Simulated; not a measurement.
# Rb3Cd12As9, PBEsol: a self-consistent calculation at fixed positions

Program: an electronic-structure code (development build), plane waves with its own PAW datasets. The cell is a slab in vacuum. It was generated, and needn't be a real material.

## Input

Lengths are in Å, energies in eV and positions fractional. Keys for the starting density, mixing and convergence are left out.

```yaml
crystal:
  lattice:
    - [4.521626, 0.0, 0.0]
    - [-2.111661, -12.329405, 0.0]
    - [0.0, 0.0, 28.06963395]
  atoms:
    - { symbol: Rb, position: [0.05108, 0.505055, 0.43167902] }
    - { symbol: Rb, position: [0.568704, 0.563611, 0.56576756] }
    - { symbol: Rb, position: [0.088537, 0.6306, 0.69718166] }
    - { symbol: Cd, position: [0.921004, 0.267528, 0.34911798] }
    - { symbol: Cd, position: [0.467549, 0.305469, 0.47918276] }
    - { symbol: Cd, position: [0.002782, 0.34393, 0.61735211] }
    - { symbol: Cd, position: [0.682679, 0.766566, 0.36834387] }
    - { symbol: Cd, position: [0.160884, 0.810353, 0.50298562] }
    - { symbol: Cd, position: [0.714655, 0.843541, 0.63831284] }
    - { symbol: Cd, position: [0.27654, 0.941628, 0.30281834] }
    - { symbol: Cd, position: [0.785904, 0.96654, 0.45243662] }
    - { symbol: Cd, position: [0.275793, 0.987848, 0.59100792] }
    - { symbol: Cd, position: [0.360087, 0.116445, 0.39289012] }
    - { symbol: Cd, position: [0.828763, 0.149406, 0.52821734] }
    - { symbol: Cd, position: [0.433052, 0.20011, 0.66459134] }
    - { symbol: As, position: [0.200039, 0.713532, 0.32652958] }
    - { symbol: As, position: [0.651833, 0.746248, 0.46174962] }
    - { symbol: As, position: [0.215967, 0.774773, 0.59798878] }
    - { symbol: As, position: [0.462502, 0.324759, 0.38384594] }
    - { symbol: As, position: [0.001777, 0.364862, 0.53023397] }
    - { symbol: As, position: [0.509325, 0.4149, 0.65573129] }
    - { symbol: As, position: [0.820148, 0.004683, 0.35525087] }
    - { symbol: As, position: [0.343741, 0.058051, 0.49117193] }
    - { symbol: As, position: [0.81776, 0.083635, 0.62713361] }
kpoints:
  mp_grid: { grid: [4, 2, 1], shift: [0.0, 0.5, 0.0] }
magnetization:
  spin_polarized: false
scf:
  occupations: { method: fermi_dirac }
  lower_state_search: "off"
hamiltonian:
  pseudopotentials: { kind: paw }
  xc: pbesol
efield:
  axis: 3
  dipole_correction: true
  amplitude: 0.047
basis:
  ecutwfc: 420
```

## Result

- Free energy: -151176.0843 eV per cell, -6299.0035 eV per atom (its zero depends on the PAW datasets)
- Energy extrapolated to zero smearing: -151175.9957 eV per cell
- Valence electrons: 402
- k-points at the start of the run: 4
- Spin: not polarised

Electrons near each atom are the smooth valence density's integral over a sphere (radii in Å: Rb 1.40, Cd 1.40, As 1.40). The spheres may overlap, only waves up to 11 Å⁻¹ are summed, and the values aren't ionic charges.

| Atom | Electrons |
|---|---|
| Rb 1 | 7.46 |
| Rb 2 | 7.48 |
| Rb 3 | 7.45 |
| Cd 4 | 18.73 |
| Cd 5 | 18.72 |
| Cd 6 | 18.86 |
| Cd 7 | 18.81 |
| Cd 8 | 18.75 |
| Cd 9 | 18.73 |
| Cd 10 | 18.60 |
| Cd 11 | 18.75 |
| Cd 12 | 18.74 |
| Cd 13 | 18.75 |
| Cd 14 | 18.78 |
| Cd 15 | 18.67 |
| As 16 | 13.86 |
| As 17 | 14.03 |
| As 18 | 14.07 |
| As 19 | 14.14 |
| As 20 | 14.12 |
| As 21 | 14.02 |
| As 22 | 13.96 |
| As 23 | 14.10 |
| As 24 | 13.99 |

Long-wave Fourier components of the smooth valence density, as its integral over the cell times exp(-iG·r), in electrons:

| h k l | d, Å | Re | Im |
|---|---|---|---|
| 0 0 1 | 28.070 | -301 | -6.76 |
| 0 0 2 | 14.035 | 86.0 | 0.42 |
| 0 1 0 | 12.329 | 77.4 | -26.3 |
| 0 1 1 | 11.288 | -41.7 | 1.19 |
| 0 1 -1 | 11.288 | -75.8 | 48.1 |
| 0 0 3 | 9.357 | 71.3 | 11.4 |
| 0 1 2 | 9.263 | 6.53 | 0.79 |
| 0 1 -2 | 9.263 | 32.6 | -32.1 |
| 0 1 3 | 7.453 | 1.26 | 7.17 |
| 0 1 -3 | 7.453 | 15.2 | -11.8 |
| 0 0 4 | 7.017 | -80.9 | -9.62 |
| 0 2 0 | 6.165 | -45.9 | 41.0 |
| 0 1 4 | 6.099 | 6.18 | -1.98 |
| 0 1 -4 | 6.099 | -27.4 | 33.3 |

This state isn't known to be the ground state.
